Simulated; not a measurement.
# Ce4Ir8B4, r2SCAN: a self-consistent calculation at fixed positions

Program: an electronic-structure code (development build), plane waves with its own PAW datasets. The cell is a known structure type with other elements put in, then strained and with its atoms displaced. It was generated, and needn't be a real material.

## Input

Lengths are in Å, energies in eV and positions fractional. Keys for the starting density, mixing and convergence are left out.

```yaml
crystal:
  lattice:
    - [0.00412, 3.916265, -0.005296]
    - [3.964814, 0.00412, -0.013619]
    - [2.043712, 1.983233, -17.146992]
  atoms:
    - { symbol: Ce, position: [0.438209, 0.184288, 0.602805] }
    - { symbol: Ce, position: [0.199572, 0.445659, 0.099914] }
    - { symbol: Ce, position: [0.551078, 0.800264, 0.400399] }
    - { symbol: Ce, position: [0.797197, 0.567603, 0.901339] }
    - { symbol: Ir, position: [0.866308, 0.123016, 0.75155] }
    - { symbol: Ir, position: [0.1267, 0.872122, 0.250335] }
    - { symbol: Ir, position: [0.632923, 0.372811, 0.249528] }
    - { symbol: Ir, position: [0.363353, 0.61859, 0.749968] }
    - { symbol: Ir, position: [0.277869, 0.023544, 0.954319] }
    - { symbol: Ir, position: [0.02942, 0.270412, 0.455231] }
    - { symbol: Ir, position: [0.741286, 0.975523, 0.040966] }
    - { symbol: Ir, position: [0.976571, 0.72473, 0.543544] }
    - { symbol: B, position: [0.335432, 0.090591, 0.826223] }
    - { symbol: B, position: [0.085004, 0.346539, 0.323354] }
    - { symbol: B, position: [0.667916, 0.912492, 0.178108] }
    - { symbol: B, position: [0.915722, 0.647856, 0.675895] }
kpoints:
  mp_grid: { grid: [5, 5, 1], shift: [0.5, 0.5, 0.0] }
magnetization:
  spin_polarized: false
scf:
  occupations: { method: methfessel_paxton, width: 0.0279 }
  lower_state_search: standard
hamiltonian:
  pseudopotentials: { kind: paw }
  xc: r2scan
basis:
  ecutwfc: 500
```

## Result

- Free energy: -122585.2101 eV per cell, -7661.5756 eV per atom (its zero depends on the PAW datasets)
- Energy extrapolated to zero smearing: -122585.2098 eV per cell
- Valence electrons: 196
- k-points at the start of the run: 13
- Spin: not polarised

Electrons near each atom are the smooth valence density's integral over a sphere (radii in Å: Ce 1.40, Ir 1.40, B 1.15). The spheres may overlap, only waves up to 11 Å⁻¹ are summed, and the values aren't ionic charges.

| Atom | Electrons |
|---|---|
| Ce 1 | 9.36 |
| Ce 2 | 9.36 |
| Ce 3 | 9.37 |
| Ce 4 | 9.39 |
| Ir 5 | 16.09 |
| Ir 6 | 16.11 |
| Ir 7 | 16.12 |
| Ir 8 | 16.09 |
| Ir 9 | 16.42 |
| Ir 10 | 16.33 |
| Ir 11 | 16.35 |
| Ir 12 | 16.32 |
| B 13 | 2.78 |
| B 14 | 2.76 |
| B 15 | 2.74 |
| B 16 | 2.74 |

Long-wave Fourier components of the smooth valence density, as its integral over the cell times exp(-iG·r), in electrons:

| h k l | d, Å | Re | Im |
|---|---|---|---|
| 0 0 1 | 17.137 | 0.39 | 0.42 |
| 0 0 2 | 8.569 | -3.06 | 1.18 |
| 0 0 3 | 5.712 | 0.47 | 0.78 |
| 0 0 4 | 4.284 | 49.5 | 1.17 |
| 0 1 1 | 3.942 | 13.8 | 0.68 |
| 0 1 0 | 3.935 | 14.2 | 0.50 |
| 1 0 1 | 3.892 | -12.7 | 0.39 |
| 1 0 0 | 3.890 | 15.1 | -0.47 |
| 0 1 2 | 3.754 | 17.5 | 1.62 |
| 0 1 -1 | 3.738 | 17.5 | -0.39 |
| 1 0 2 | 3.708 | 17.1 | -0.75 |
| 1 0 -1 | 3.702 | -17.6 | 1.92 |
| 0 1 3 | 3.442 | 8.79 | 1.38 |
| 0 0 5 | 3.427 | 1.10 | -0.28 |

This state isn't known to be the ground state.
